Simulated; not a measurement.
# Nd2P4Ni4, PBE: a self-consistent calculation at fixed positions

Program: an electronic-structure code (development build), plane waves with its own PAW datasets. The cell matches entry 1540175 of the Crystallography Open Database, at 0.987 times its volume per atom.

## Input

Lengths are in Å, energies in eV and positions fractional. Keys for the starting density, mixing and convergence are left out.

```yaml
crystal:
  lattice:
    - [-3.92498556, 3.92498556, 9.42016449]
    - [1.96249278, -1.96249278, 4.71008224]
    - [1.96249278, 1.96249278, -4.71008224]
  atoms:
    - { symbol: Nd, position: [0.0, 0.0, 0.0], spin: 3.0 }
    - { symbol: Nd, position: [0.5, 0.0, 0.0], spin: 3.0 }
    - { symbol: P, position: [0.1875, 0.375, 0.0] }
    - { symbol: P, position: [0.6875, 0.375, 0.0] }
    - { symbol: P, position: [0.3125, 0.625, 0.0] }
    - { symbol: P, position: [0.8125, 0.625, 0.0] }
    - { symbol: Ni, position: [0.375, 0.25, 0.5], spin: 2.0 }
    - { symbol: Ni, position: [0.875, 0.25, 0.5], spin: 2.0 }
    - { symbol: Ni, position: [0.125, 0.75, 0.5], spin: 2.0 }
    - { symbol: Ni, position: [0.625, 0.75, 0.5], spin: 2.0 }
kpoints:
  mp_grid: { grid: [3, 5, 6], shift: [0.5, 0.0, 0.5] }
magnetization:
  spin_polarized: true
scf:
  occupations: { method: methfessel_paxton, width: 0.2174 }
hamiltonian:
  pseudopotentials: { kind: paw }
  xc: pbe
total_charge: -1
basis:
  ecutwfc: 420
```

## Result

- Free energy: -41037.4215 eV per cell, -4103.7422 eV per atom (its zero depends on the PAW datasets)
- Energy extrapolated to zero smearing: -41037.4300 eV per cell
- Valence electrons: 121
- k-points at the start of the run: 45 (the crystal's symmetry wasn't imposed)
- Spin: collinear
- Total spin moment of the cell: about 6.3 μB

Electrons near each atom are the smooth valence density's integral over a sphere (radii in Å: Nd 1.40, P 1.39, Ni 1.38). The spheres may overlap, only waves up to 11 Å⁻¹ are summed, and the values aren't ionic charges. The spin moments are the program's own, from other spheres that don't overlap.

| Atom | Electrons | Spin moment, μB |
|---|---|---|
| Nd 1 | 11.77 | 3.15 |
| Nd 2 | 11.77 | 3.15 |
| P 3 | 5.06 | -0.01 |
| P 4 | 5.06 | -0.01 |
| P 5 | 5.06 | -0.01 |
| P 6 | 5.06 | -0.01 |
| Ni 7 | 18.21 | -0.03 |
| Ni 8 | 18.21 | -0.03 |
| Ni 9 | 18.21 | -0.03 |
| Ni 10 | 18.21 | -0.03 |

Long-wave Fourier components of the smooth valence density, as its integral over the cell times exp(-iG·r), in electrons:

| h k l | d, Å | Re | Im |
|---|---|---|---|
| 2 1 -1 | 4.710 | -43.8 | 0.00 |
| 2 0 0 | 3.623 | 9.25 | 0.00 |
| 0 1 0 | 3.623 | 9.24 | 0.00 |
| 2 0 -1 | 3.623 | 9.24 | 0.00 |
| 0 1 -1 | 3.623 | 9.25 | 0.00 |
| 0 0 1 | 2.775 | -34.9 | 0.00 |
| 2 -1 0 | 2.775 | -34.9 | 0.00 |
| 4 1 -1 | 2.452 | 12.6 | 0.00 |
| 2 2 -1 | 2.452 | 12.6 | 0.00 |
| 4 1 -2 | 2.452 | 12.6 | 0.00 |
| 2 2 -2 | 2.452 | 12.6 | 0.00 |
| 2 1 0 | 2.391 | 57.2 | 0.00 |
| 4 0 -1 | 2.391 | 57.2 | 0.00 |
| 0 2 -1 | 2.391 | 57.2 | 0.00 |

This state isn't known to be the ground state. An open f shell has many self-consistent states, and a run often ends in a higher one.
